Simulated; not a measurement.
# Cs3Se2S8H, a composed functional: a self-consistent calculation at fixed positions

Program: an electronic-structure code (development build), plane waves with its own PAW datasets. The cell is a known structure type with other elements put in, then strained and with its atoms displaced. It was generated, and needn't be a real material.

## Input

Lengths are in Å, energies in eV and positions fractional. Keys for the starting density, mixing and convergence are left out.

```yaml
crystal:
  lattice:
    - [6.112158, 3.671555, 0.138405]
    - [6.144349, -3.726458, 0.073701]
    - [3.472241, -0.095318, -8.706415]
  atoms:
    - { symbol: Cs, position: [0.002809, 0.002694, 0.002486] }
    - { symbol: Cs, position: [0.197558, 0.204699, 0.385898] }
    - { symbol: Cs, position: [0.802954, 0.80938, 0.605189] }
    - { symbol: Se, position: [0.419768, 0.425893, 0.768754] }
    - { symbol: Se, position: [0.57278, 0.576075, 0.237551] }
    - { symbol: S, position: [0.69155, 0.28438, 0.314895] }
    - { symbol: S, position: [0.72015, 0.308242, 0.696641] }
    - { symbol: S, position: [0.307222, 0.734882, 0.681684] }
    - { symbol: S, position: [0.269439, 0.700277, 0.308588] }
    - { symbol: S, position: [0.393902, 0.370269, 0.977765] }
    - { symbol: S, position: [0.616553, 0.605382, 0.018617] }
    - { symbol: S, position: [0.30012, 0.285513, 0.736699] }
    - { symbol: S, position: [0.709163, 0.70338, 0.257207] }
    - { symbol: H, position: [0.494429, 0.506434, 0.0073] }
kpoints:
  mp_grid: { grid: [3, 3, 2], shift: [0.5, 0.0, 0.5] }
magnetization:
  spin_polarized: false
scf:
  occupations: { method: fermi_dirac, width: 0.0358 }
  lower_state_search: "off"
hamiltonian:
  pseudopotentials: { kind: paw }
  xc: { exchange: { rpw86: 0.78, rpbe: 0.22 }, correlation: pbe }
basis:
  ecutwfc: 420
```

## Result

- Free energy: -35456.9266 eV per cell, -2532.6376 eV per atom (its zero depends on the PAW datasets)
- Energy extrapolated to zero smearing: -35456.9266 eV per cell
- Valence electrons: 108
- k-points at the start of the run: 9
- Spin: not polarised

Electrons near each atom are the smooth valence density's integral over a sphere (radii in Å: Cs 1.40, Se 1.40, S 1.32, H 0.66). The spheres may overlap, only waves up to 11 Å⁻¹ are summed, and the values aren't ionic charges.

| Atom | Electrons |
|---|---|
| Cs 1 | 6.67 |
| Cs 2 | 6.68 |
| Cs 3 | 6.67 |
| Se 4 | 17.60 |
| Se 5 | 17.70 |
| S 6 | 5.95 |
| S 7 | 5.83 |
| S 8 | 5.68 |
| S 9 | 5.78 |
| S 10 | 6.08 |
| S 11 | 5.96 |
| S 12 | 6.35 |
| S 13 | 6.54 |
| H 14 | 0.82 |

Long-wave Fourier components of the smooth valence density, as its integral over the cell times exp(-iG·r), in electrons:

| h k l | d, Å | Re | Im |
|---|---|---|---|
| 0 0 1 | 8.764 | 1.63 | -0.36 |
| 0 1 0 | 6.220 | -30.1 | -0.62 |
| 1 0 0 | 6.210 | -30.7 | -0.50 |
| 1 1 1 | 5.837 | -19.4 | -0.34 |
| 1 1 0 | 5.731 | 25.5 | 0.04 |
| 0 1 1 | 5.656 | 9.81 | -0.29 |
| 1 0 1 | 5.551 | 9.25 | -0.42 |
| 1 0 -1 | 4.691 | -18.8 | 0.34 |
| 0 1 -1 | 4.639 | -19.1 | -1.64 |
| 0 0 2 | 4.382 | -29.4 | 0.82 |
| 1 1 2 | 4.291 | -15.4 | 0.76 |
| 1 1 -1 | 4.168 | 35.1 | 0.26 |
| 0 1 2 | 3.993 | 37.6 | -1.53 |
| 1 0 2 | 3.922 | 35.6 | -0.17 |

This state isn't known to be the ground state.
